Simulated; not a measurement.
# HoOs2Si2, a composed functional: a self-consistent calculation at fixed positions

Program: an electronic-structure code (development build), plane waves with its own PAW datasets. The cell is a known structure type with other elements put in, at an estimated volume. It was generated, and needn't be a real material.

## Input

Lengths are in Å, energies in eV and positions fractional. Keys for the starting density, mixing and convergence are left out.

```yaml
crystal:
  lattice:
    - [0.0, 4.105025, 0.0]
    - [4.105025, 0.0, 0.0]
    - [2.052512, 2.052512, -4.80981]
  atoms:
    - { symbol: Ho, position: [0.0, 0.0, 0.0] }
    - { symbol: Os, position: [0.75, 0.25, 0.5] }
    - { symbol: Os, position: [0.25, 0.75, 0.5] }
    - { symbol: Si, position: [0.375, 0.375, 0.25] }
    - { symbol: Si, position: [0.625, 0.625, 0.75] }
kpoints:
  mp_grid: { grid: [5, 5, 4], shift: [0.0, 0.0, 0.5] }
magnetization:
  spin_polarized: false
scf:
  occupations: { method: fermi_dirac }
  lower_state_search: "off"
hamiltonian:
  pseudopotentials: { kind: paw }
  xc: { exchange: rpbe, correlation: pbe }
basis:
  ecutwfc: 420
```

## Result

- Free energy: -35404.6586 eV per cell, -7080.9317 eV per atom (its zero depends on the PAW datasets)
- Energy extrapolated to zero smearing: -35404.2916 eV per cell
- Valence electrons: 61
- k-points at the start of the run: 30
- Spin: not polarised

Electrons near each atom are the smooth valence density's integral over a sphere (radii in Å: Ho 1.40, Os 1.40, Si 1.40). The spheres may overlap, only waves up to 11 Å⁻¹ are summed, and the values aren't ionic charges.

| Atom | Electrons |
|---|---|
| Ho 1 | 18.97 |
| Os 2 | 15.21 |
| Os 3 | 15.21 |
| Si 4 | 4.23 |
| Si 5 | 4.23 |

Long-wave Fourier components of the smooth valence density, as its integral over the cell times exp(-iG·r), in electrons:

| h k l | d, Å | Re | Im |
|---|---|---|---|
| 0 0 1 | 4.810 | -8.25 | 0.00 |
| 0 1 1 | 3.776 | 13.0 | 0.00 |
| 1 0 1 | 3.776 | 13.0 | 0.00 |
| 0 1 0 | 3.776 | 13.0 | 0.00 |
| 1 0 0 | 3.776 | 13.0 | 0.00 |
| 1 -1 0 | 2.903 | -2.34 | 0.00 |
| 1 1 1 | 2.903 | -2.34 | 0.00 |
| 0 1 2 | 2.527 | 12.8 | 0.00 |
| 0 1 -1 | 2.527 | 12.8 | 0.00 |
| 1 0 2 | 2.527 | 12.8 | 0.00 |
| 1 0 -1 | 2.527 | 12.8 | 0.00 |
| 1 1 0 | 2.485 | 26.2 | 0.00 |
| 1 1 2 | 2.485 | 26.2 | 0.00 |
| 1 -1 1 | 2.485 | 26.2 | 0.00 |

This state isn't known to be the ground state.
